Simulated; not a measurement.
# Li2CaF8Hf, a composed functional: a self-consistent calculation at fixed positions

Program: an electronic-structure code (development build), plane waves with its own PAW datasets. The cell is a known structure type with other elements put in, at an estimated volume, with no exact symmetry. It was generated, and needn't be a real material.

## Input

Lengths are in Å, energies in eV and positions fractional. Keys for the starting density, mixing and convergence are left out.

```yaml
crystal:
  lattice:
    - [0.17223028, 5.25549508, -0.07453987]
    - [5.20820129, 0.17223028, 0.08581753]
    - [2.60177504, 2.79068049, -5.56822567]
  atoms:
    - { symbol: Li, position: [0.525657, 0.469245, 0.984649] }
    - { symbol: Ca, position: [0.005388, 0.025399, 0.992038] }
    - { symbol: F, position: [0.529245, 0.683195, 0.184529] }
    - { symbol: F, position: [0.273682, 0.76435, 0.830153] }
    - { symbol: F, position: [0.267194, 0.134061, 0.168327] }
    - { symbol: F, position: [0.899775, 0.434238, 0.819388] }
    - { symbol: F, position: [0.009262, 0.591155, 0.365085] }
    - { symbol: F, position: [0.393098, 0.366874, 0.657087] }
    - { symbol: F, position: [0.608343, 0.04263, 0.372] }
    - { symbol: F, position: [0.946042, 0.016099, 0.64715] }
    - { symbol: Hf, position: [0.269039, 0.776568, 0.49682] }
    - { symbol: Li, position: [0.753098, 0.241029, 0.511792] }
kpoints:
  mp_grid: { grid: [4, 4, 3], shift: [0.5, 0.5, 0.5] }
magnetization:
  spin_polarized: false
scf:
  occupations: { method: fermi_dirac }
  lower_state_search: "off"
hamiltonian:
  pseudopotentials: { kind: paw }
  xc: { exchange: { rpw86: 0.37, pbe: 0.63 }, correlation: pbe }
basis:
  ecutwfc: 420
```

## Result

- Free energy: -24489.0087 eV per cell, -2040.7507 eV per atom (its zero depends on the PAW datasets)
- Energy extrapolated to zero smearing: -24489.0087 eV per cell
- Valence electrons: 98
- k-points at the start of the run: 24
- Spin: not polarised

Electrons near each atom are the smooth valence density's integral over a sphere (radii in Å: Li 1.40, Ca 1.40, F 0.96, Hf 1.40). The spheres may overlap, only waves up to 11 Å⁻¹ are summed, and the values aren't ionic charges.

| Atom | Electrons |
|---|---|
| Li 1 | 3.38 |
| Ca 2 | 8.53 |
| F 3 | 6.70 |
| F 4 | 6.73 |
| F 5 | 6.72 |
| F 6 | 6.75 |
| F 7 | 6.69 |
| F 8 | 6.73 |
| F 9 | 6.76 |
| F 10 | 6.74 |
| Hf 11 | 23.81 |
| Li 12 | 3.81 |

Long-wave Fourier components of the smooth valence density, as its integral over the cell times exp(-iG·r), in electrons:

| h k l | d, Å | Re | Im |
|---|---|---|---|
| 0 0 1 | 5.570 | -19.0 | 1.38 |
| 1 0 1 | 4.801 | 6.15 | 23.1 |
| 0 1 0 | 4.772 | 7.91 | 18.4 |
| 1 0 0 | 4.692 | 2.46 | -24.7 |
| 0 1 1 | 4.650 | 2.70 | -21.2 |
| 1 1 1 | 3.821 | -13.1 | 4.21 |
| 1 -1 0 | 3.575 | -16.5 | -0.12 |
| 1 1 0 | 3.156 | 23.8 | -6.19 |
| 1 1 2 | 3.146 | 22.8 | -6.55 |
| 1 0 2 | 3.074 | -2.34 | -3.91 |
| 0 1 -1 | 3.071 | -5.99 | -8.90 |
| 1 -1 1 | 3.070 | 25.3 | 0.13 |
| 1 0 -1 | 2.989 | 2.34 | 1.87 |
| 0 1 2 | 2.974 | 0.23 | 6.58 |

This state isn't known to be the ground state.
